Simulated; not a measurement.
# Hf2Co4, PBE: a self-consistent calculation at fixed positions

Program: an electronic-structure code (development build), plane waves with its own PAW datasets. The cell is strained, with displaced atoms. It was generated, and needn't be a real material.

## Input

Lengths are in Å, energies in eV and positions fractional. Keys for the starting density, mixing and convergence are left out.

```yaml
crystal:
  lattice:
    - [-0.095148, 3.362602, 3.480881]
    - [3.242556, -0.014581, 3.400314]
    - [3.277707, 3.317185, -0.049732]
  atoms:
    - { symbol: Hf, position: [0.004992, 0.997615, 0.000858] }
    - { symbol: Hf, position: [0.261187, 0.252764, 0.244572] }
    - { symbol: Co, position: [0.642944, 0.622513, 0.620354] }
    - { symbol: Co, position: [0.144776, 0.618862, 0.62635] }
    - { symbol: Co, position: [0.638364, 0.631041, 0.122692] }
    - { symbol: Co, position: [0.593808, 0.112575, 0.649278] }
kpoints:
  mp_grid: { grid: [5, 5, 5], shift: [0.0, 0.5, 0.0] }
magnetization:
  spin_polarized: false
scf:
  occupations: { method: fermi_dirac }
  lower_state_search: "off"
hamiltonian:
  pseudopotentials: { kind: paw }
  xc: pbe
basis:
  ecutwfc: 420
```

## Result

- Free energy: -51949.1769 eV per cell, -8658.1961 eV per atom (its zero depends on the PAW datasets)
- Energy extrapolated to zero smearing: -51949.0487 eV per cell
- Valence electrons: 120
- k-points at the start of the run: 63
- Spin: not polarised

Electrons near each atom are the smooth valence density's integral over a sphere (radii in Å: Hf 1.40, Co 1.39). The spheres may overlap, only waves up to 11 Å⁻¹ are summed, and the values aren't ionic charges.

| Atom | Electrons |
|---|---|
| Hf 1 | 24.23 |
| Hf 2 | 24.28 |
| Co 3 | 17.29 |
| Co 4 | 17.25 |
| Co 5 | 17.28 |
| Co 6 | 17.33 |

Long-wave Fourier components of the smooth valence density, as its integral over the cell times exp(-iG·r), in electrons:

| h k l | d, Å | Re | Im |
|---|---|---|---|
| 1 0 0 | 3.978 | -2.26 | -2.24 |
| 0 0 1 | 3.906 | 2.43 | 1.09 |
| 0 1 0 | 3.855 | 0.37 | 0.81 |
| 1 1 1 | 3.830 | 1.21 | -0.07 |
| 1 1 0 | 3.463 | -5.41 | 0.96 |
| 1 0 1 | 3.347 | 2.16 | -0.09 |
| 0 1 1 | 3.305 | 2.30 | -0.16 |
| 1 0 -1 | 2.438 | 28.9 | 2.69 |
| 2 1 1 | 2.417 | 29.0 | 3.16 |
| 0 1 -1 | 2.397 | 29.4 | -2.03 |
| 1 -1 0 | 2.373 | 29.0 | -2.87 |
| 1 2 1 | 2.347 | 28.6 | -4.88 |
| 1 1 2 | 2.331 | 28.4 | -0.68 |
| 2 1 0 | 2.104 | 36.8 | 18.9 |

This state isn't known to be the ground state.
